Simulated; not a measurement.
# C2Br6, BLYP: a self-consistent calculation at fixed positions

Program: an electronic-structure code (development build), plane waves with its own PAW datasets. The system is an isolated atom, molecule or cluster in a periodic box.

## Input

Lengths are in Å, energies in eV and positions fractional. Keys for the starting density, mixing and convergence are left out.

```yaml
crystal:
  lattice:
    - [12.850027, 0.0, 0.0]
    - [0.0, 13.609992, 0.0]
    - [0.0, 0.0, 13.478013]
  atoms:
    - { symbol: C, position: [0.524494791, 0.454702193, 0.532963676] }
    - { symbol: C, position: [0.479373931, 0.552255245, 0.485780483] }
    - { symbol: Br, position: [0.616505529, 0.472531199, 0.634373831] }
    - { symbol: Br, position: [0.410929942, 0.362080614, 0.552395006] }
    - { symbol: Br, position: [0.606491788, 0.394748811, 0.41780735] }
    - { symbol: Br, position: [0.588565805, 0.637919386, 0.439629734] }
    - { symbol: Br, position: [0.383494471, 0.54378667, 0.365626169] }
    - { symbol: Br, position: [0.39399115, 0.620476964, 0.585571101] }
kpoints:
  mp_grid: { grid: [1, 1, 1], shift: [0.0, 0.0, 0.0] }
magnetization:
  spin_polarized: false
scf:
  occupations: { method: gaussian, width: 0.0197 }
  lower_state_search: "off"
hamiltonian:
  pseudopotentials: { kind: paw }
  xc: blyp
basis:
  ecutwfc: 420
```

## Result

- Free energy: -17269.8141 eV per cell, -2158.7268 eV per atom (its zero depends on the PAW datasets)
- Energy extrapolated to zero smearing: -17269.8141 eV per cell
- Valence electrons: 50
- k-points at the start of the run: 1
- Spin: not polarised

Electrons near each atom are the smooth valence density's integral over a sphere (radii in Å: C 1.06, Br 1.40). The spheres may overlap, only waves up to 11 Å⁻¹ are summed, and the values aren't ionic charges.

| Atom | Electrons |
|---|---|
| C 1 | 4.04 |
| C 2 | 3.93 |
| Br 3 | 6.28 |
| Br 4 | 6.14 |
| Br 5 | 6.08 |
| Br 6 | 6.18 |
| Br 7 | 6.06 |
| Br 8 | 6.13 |

Long-wave Fourier components of the smooth valence density, as its integral over the cell times exp(-iG·r), in electrons:

| h k l | d, Å | Re | Im |
|---|---|---|---|
| 0 1 0 | 13.610 | -39.2 | 1.30 |
| 0 0 1 | 13.478 | -40.6 | 0.19 |
| 1 0 0 | 12.850 | -39.3 | 0.06 |
| 0 1 1 | 9.577 | 33.1 | -1.03 |
| 0 1 -1 | 9.577 | 29.8 | -0.71 |
| 1 1 0 | 9.344 | 33.0 | -1.39 |
| 1 -1 0 | 9.344 | 28.6 | 0.62 |
| 1 0 1 | 9.300 | 32.1 | -0.29 |
| 1 0 -1 | 9.300 | 32.5 | 0.17 |
| 1 1 1 | 7.679 | -25.9 | 1.18 |
| 1 1 -1 | 7.679 | -26.5 | 0.81 |
| 1 -1 1 | 7.679 | -20.8 | -0.14 |
| 1 -1 -1 | 7.679 | -26.9 | -0.58 |
| 0 2 0 | 6.805 | 16.0 | -1.48 |

This state isn't known to be the ground state.
